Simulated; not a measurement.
# O4Zr2, a composed functional: a self-consistent calculation at fixed positions

Program: an electronic-structure code (development build), plane waves with its own PAW datasets. The cell is strained, with displaced atoms. It was generated, and needn't be a real material.

## Input

Lengths are in Å, energies in eV and positions fractional. Keys for the starting density, mixing and convergence are left out.

```yaml
crystal:
  lattice:
    - [3.7154082, -0.00596904, 0.01762308]
    - [-0.00596904, 3.72769461, 0.01688592]
    - [0.02542567, 0.02436214, 5.32562755]
  atoms:
    - { symbol: O, position: [0.99884224, 0.53653217, 0.0386895] }
    - { symbol: O, position: [0.00349568, 0.50320918, 0.5483017] }
    - { symbol: O, position: [0.50160928, 0.99938458, 0.45232297] }
    - { symbol: O, position: [0.4953095, 0.98643787, 0.93485875] }
    - { symbol: Zr, position: [0.01798966, 0.00728093, 0.01698193] }
    - { symbol: Zr, position: [0.51118928, 0.50242236, 0.49798902] }
kpoints:
  mp_grid: { grid: [5, 5, 4], shift: [0.0, 0.0, 0.5] }
magnetization:
  spin_polarized: false
scf:
  occupations: { method: fermi_dirac }
  lower_state_search: "off"
hamiltonian:
  pseudopotentials: { kind: paw }
  xc: { exchange: r2scan, correlation: pbe }
basis:
  ecutwfc: 500
```

## Result

- Free energy: -10668.7281 eV per cell, -1778.1214 eV per atom (its zero depends on the PAW datasets)
- Energy extrapolated to zero smearing: -10668.7281 eV per cell
- Valence electrons: 48
- k-points at the start of the run: 50
- Spin: not polarised

Electrons near each atom are the smooth valence density's integral over a sphere (radii in Å: O 0.95, Zr 1.40). The spheres may overlap, only waves up to 11 Å⁻¹ are summed, and the values aren't ionic charges.

| Atom | Electrons |
|---|---|
| O 1 | 6.00 |
| O 2 | 5.96 |
| O 3 | 5.95 |
| O 4 | 5.93 |
| Zr 5 | 11.31 |
| Zr 6 | 11.22 |

Long-wave Fourier components of the smooth valence density, as its integral over the cell times exp(-iG·r), in electrons:

| h k l | d, Å | Re | Im |
|---|---|---|---|
| 0 0 1 | 5.325 | -0.17 | -0.16 |
| 0 1 0 | 3.728 | 0.12 | 1.53 |
| 1 0 0 | 3.715 | 0.00 | -0.48 |
| 0 1 1 | 3.067 | 11.9 | 0.53 |
| 1 0 1 | 3.061 | 12.2 | -1.92 |
| 0 1 -1 | 3.041 | 11.7 | 1.32 |
| 1 0 -1 | 3.034 | 12.0 | -0.37 |
| 0 0 2 | 2.663 | 24.2 | 0.10 |
| 1 -1 0 | 2.636 | -6.76 | -1.32 |
| 1 1 0 | 2.627 | -6.81 | -0.56 |
| 1 1 1 | 2.368 | 0.40 | -1.19 |
| 1 -1 1 | 2.362 | -0.14 | -1.92 |
| 1 -1 -1 | 2.362 | 0.48 | 0.34 |
| 1 1 -1 | 2.344 | -0.13 | 1.04 |

This state isn't known to be the ground state.
